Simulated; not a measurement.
# SrMo2, PBE: a self-consistent calculation at fixed positions

Program: an electronic-structure code (development build), plane waves with its own PAW datasets. The cell is a known structure type with other elements put in, at an estimated volume. It was generated, and needn't be a real material.

## Input

Lengths are in Å, energies in eV and positions fractional. Keys for the starting density, mixing and convergence are left out.

```yaml
crystal:
  lattice:
    - [4.055547, 0.0, 0.0]
    - [-2.027774, 3.512209, 0.0]
    - [0.0, 0.0, 5.104021]
  atoms:
    - { symbol: Sr, position: [0.0, 0.0, 0.0] }
    - { symbol: Mo, position: [0.3333, 0.6667, 0.406] }
    - { symbol: Mo, position: [0.6667, 0.3333, 0.594] }
kpoints:
  mp_grid: { grid: [5, 5, 4], shift: [0.0, 0.0, 0.0] }
magnetization:
  spin_polarized: false
scf:
  occupations: { method: methfessel_paxton, width: 0.0175 }
  lower_state_search: "off"
hamiltonian:
  pseudopotentials: { kind: paw }
  xc: pbe
basis:
  ecutwfc: 420
```

## Result

- Free energy: -13452.8380 eV per cell, -4484.2793 eV per atom (its zero depends on the PAW datasets)
- Energy extrapolated to zero smearing: -13452.8378 eV per cell
- Valence electrons: 38
- k-points at the start of the run: 33
- Spin: not polarised

Electrons near each atom are the smooth valence density's integral over a sphere (radii in Å: Sr 1.40, Mo 1.40). The spheres may overlap, only waves up to 11 Å⁻¹ are summed, and the values aren't ionic charges.

| Atom | Electrons |
|---|---|
| Sr 1 | 8.18 |
| Mo 2 | 12.80 |
| Mo 3 | 12.80 |

Long-wave Fourier components of the smooth valence density, as its integral over the cell times exp(-iG·r), in electrons:

| h k l | d, Å | Re | Im |
|---|---|---|---|
| 0 0 1 | 5.104 | -11.5 | 0.00 |
| 0 1 0 | 3.512 | -3.47 | 0.00 |
| 1 0 0 | 3.512 | -3.47 | 0.00 |
| 1 -1 0 | 3.512 | -3.48 | 0.00 |
| 0 1 1 | 2.893 | 17.6 | 0.00 |
| 0 1 -1 | 2.893 | 3.59 | 0.00 |
| 1 0 1 | 2.893 | 3.59 | 0.00 |
| 1 0 -1 | 2.893 | 17.6 | 0.00 |
| 1 -1 1 | 2.893 | 17.6 | 0.00 |
| 1 -1 -1 | 2.893 | 3.60 | 0.00 |
| 0 0 2 | 2.552 | 8.71 | 0.00 |
| 0 1 2 | 2.065 | -6.76 | 0.00 |
| 0 1 -2 | 2.065 | 8.22 | 0.00 |
| 1 0 2 | 2.065 | 8.22 | 0.00 |

This state isn't known to be the ground state.
